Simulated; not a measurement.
# S4GaAlCd, r2SCAN: a self-consistent calculation at fixed positions

Program: an electronic-structure code (development build), plane waves with its own PAW datasets. The cell is a known structure type with other elements put in, at an estimated volume, with no exact symmetry. It was generated, and needn't be a real material.

## Input

Lengths are in Å, energies in eV and positions fractional. Keys for the starting density, mixing and convergence are left out.

```yaml
crystal:
  lattice:
    - [3.9252087, -0.00080938, -0.03248291]
    - [-1.96330558, 3.41518057, 0.0020463]
    - [-0.10558011, -0.053277, 12.62526442]
  atoms:
    - { symbol: S, position: [0.003637, 0.006361, 0.337484] }
    - { symbol: S, position: [0.338157, 0.656852, 0.105388] }
    - { symbol: Ga, position: [0.344376, 0.665291, 0.282303] }
    - { symbol: Al, position: [0.337858, 0.671849, 0.803092] }
    - { symbol: Cd, position: [0.008463, 0.001038, 0.540242] }
    - { symbol: S, position: [0.667318, 0.318568, 0.92179] }
    - { symbol: S, position: [0.335716, 0.678314, 0.60942] }
kpoints:
  mp_grid: { grid: [5, 5, 2], shift: [0.0, 0.5, 0.5] }
magnetization:
  spin_polarized: false
scf:
  occupations: { method: fermi_dirac }
  lower_state_search: "off"
hamiltonian:
  pseudopotentials: { kind: paw }
  xc: r2scan
basis:
  ecutwfc: 500
```

## Result

- Free energy: -16223.9766 eV per cell, -2317.7109 eV per atom (its zero depends on the PAW datasets)
- Energy extrapolated to zero smearing: -16223.9372 eV per cell
- Valence electrons: 60
- k-points at the start of the run: 25
- Spin: not polarised

Electrons near each atom are the smooth valence density's integral over a sphere (radii in Å: S 1.32, Ga 1.40, Al 1.40, Cd 1.40). The spheres may overlap, only waves up to 11 Å⁻¹ are summed, and the values aren't ionic charges.

| Atom | Electrons |
|---|---|
| S 1 | 5.41 |
| S 2 | 5.11 |
| Ga 3 | 12.15 |
| Al 4 | 1.65 |
| Cd 5 | 18.89 |
| S 6 | 4.99 |
| S 7 | 5.51 |

Long-wave Fourier components of the smooth valence density, as its integral over the cell times exp(-iG·r), in electrons:

| h k l | d, Å | Re | Im |
|---|---|---|---|
| 0 0 1 | 12.624 | -18.2 | -7.10 |
| 0 0 2 | 6.312 | 6.23 | -4.26 |
| 0 0 3 | 4.208 | -2.30 | 22.3 |
| 0 1 0 | 3.415 | 8.13 | 11.3 |
| 1 -1 0 | 3.404 | 8.33 | 11.6 |
| 1 0 0 | 3.402 | 7.14 | -12.0 |
| 0 1 -1 | 3.303 | -24.4 | -8.87 |
| 1 0 -1 | 3.300 | -7.46 | -0.58 |
| 1 -1 -1 | 3.295 | -25.2 | -6.46 |
| 0 1 1 | 3.289 | -7.28 | 1.07 |
| 1 -1 1 | 3.278 | -6.43 | 0.62 |
| 1 0 1 | 3.270 | -23.9 | 9.58 |
| 0 0 4 | 3.156 | 5.50 | -21.1 |
| 1 0 -2 | 3.018 | 17.7 | 11.5 |

This state isn't known to be the ground state.
